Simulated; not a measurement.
# Se8Cd2Sn2Ag4, PBE: a self-consistent calculation at fixed positions

Program: an electronic-structure code (development build), plane waves with its own PAW datasets. The cell is a known structure type with other elements put in, then strained and with its atoms displaced. It was generated, and needn't be a real material.

## Input

Lengths are in Å, energies in eV and positions fractional. Keys for the starting density, mixing and convergence are left out.

```yaml
crystal:
  lattice:
    - [8.230564, 0.013967, 0.089099]
    - [0.012116, 7.20638, 0.062804]
    - [0.07361, 0.05981, 6.905006]
  atoms:
    - { symbol: Se, position: [0.995577, 0.642132, 0.154311] }
    - { symbol: Se, position: [0.49235, 0.372535, 0.64245] }
    - { symbol: Cd, position: [0.002626, 0.643646, 0.539072] }
    - { symbol: Cd, position: [0.495919, 0.353617, 0.025382] }
    - { symbol: Se, position: [0.26485, 0.178698, 0.130585] }
    - { symbol: Se, position: [0.239969, 0.815665, 0.638929] }
    - { symbol: Se, position: [0.747645, 0.171106, 0.139801] }
    - { symbol: Se, position: [0.758398, 0.823111, 0.617544] }
    - { symbol: Sn, position: [0.998993, 0.3325, 0.024299] }
    - { symbol: Sn, position: [0.494306, 0.660257, 0.520044] }
    - { symbol: Ag, position: [0.252931, 0.14628, 0.495834] }
    - { symbol: Ag, position: [0.238516, 0.83001, 0.002959] }
    - { symbol: Ag, position: [0.751735, 0.176068, 0.50512] }
    - { symbol: Ag, position: [0.747519, 0.84363, 0.00963] }
    - { symbol: Se, position: [0.993748, 0.312731, 0.672418] }
    - { symbol: Se, position: [0.502083, 0.676177, 0.15863] }
kpoints:
  mp_grid: { grid: [3, 3, 3], shift: [0.5, 0.5, 0.5] }
magnetization:
  spin_polarized: false
scf:
  occupations: { method: fermi_dirac }
  lower_state_search: "off"
hamiltonian:
  pseudopotentials: { kind: paw }
  xc: pbe
basis:
  ecutwfc: 420
```

## Result

- Free energy: -102675.0946 eV per cell, -6417.1934 eV per atom (its zero depends on the PAW datasets)
- Energy extrapolated to zero smearing: -102675.0939 eV per cell
- Valence electrons: 272
- k-points at the start of the run: 14
- Spin: not polarised

Electrons near each atom are the smooth valence density's integral over a sphere (radii in Å: Se 1.40, Cd 1.40, Sn 1.40, Ag 1.40). The spheres may overlap, only waves up to 11 Å⁻¹ are summed, and the values aren't ionic charges.

| Atom | Electrons |
|---|---|
| Se 1 | 15.16 |
| Se 2 | 15.31 |
| Cd 3 | 18.96 |
| Cd 4 | 18.95 |
| Se 5 | 15.22 |
| Se 6 | 15.26 |
| Se 7 | 15.20 |
| Se 8 | 15.13 |
| Sn 9 | 12.45 |
| Sn 10 | 12.58 |
| Ag 11 | 18.08 |
| Ag 12 | 18.10 |
| Ag 13 | 18.12 |
| Ag 14 | 18.10 |
| Se 15 | 15.21 |
| Se 16 | 15.19 |

Long-wave Fourier components of the smooth valence density, as its integral over the cell times exp(-iG·r), in electrons:

| h k l | d, Å | Re | Im |
|---|---|---|---|
| 1 0 0 | 8.229 | 1.01 | -0.54 |
| 0 1 0 | 7.205 | -4.61 | 0.83 |
| 0 0 1 | 6.903 | -0.43 | -0.98 |
| 1 1 0 | 5.429 | 4.57 | 7.54 |
| 1 -1 0 | 5.413 | 0.24 | -6.76 |
| 1 0 1 | 5.345 | -7.82 | 6.63 |
| 1 0 -1 | 5.234 | -12.1 | -8.85 |
| 0 1 1 | 5.028 | -4.33 | -0.93 |
| 0 1 -1 | 4.942 | 5.55 | 3.99 |
| 1 1 1 | 4.325 | 3.00 | 8.01 |
| 1 -1 1 | 4.262 | 4.81 | 2.34 |
| 1 -1 -1 | 4.257 | 5.51 | 2.26 |
| 1 1 -1 | 4.212 | 1.41 | -3.46 |
| 2 0 0 | 4.115 | -8.49 | 3.75 |

This state isn't known to be the ground state.
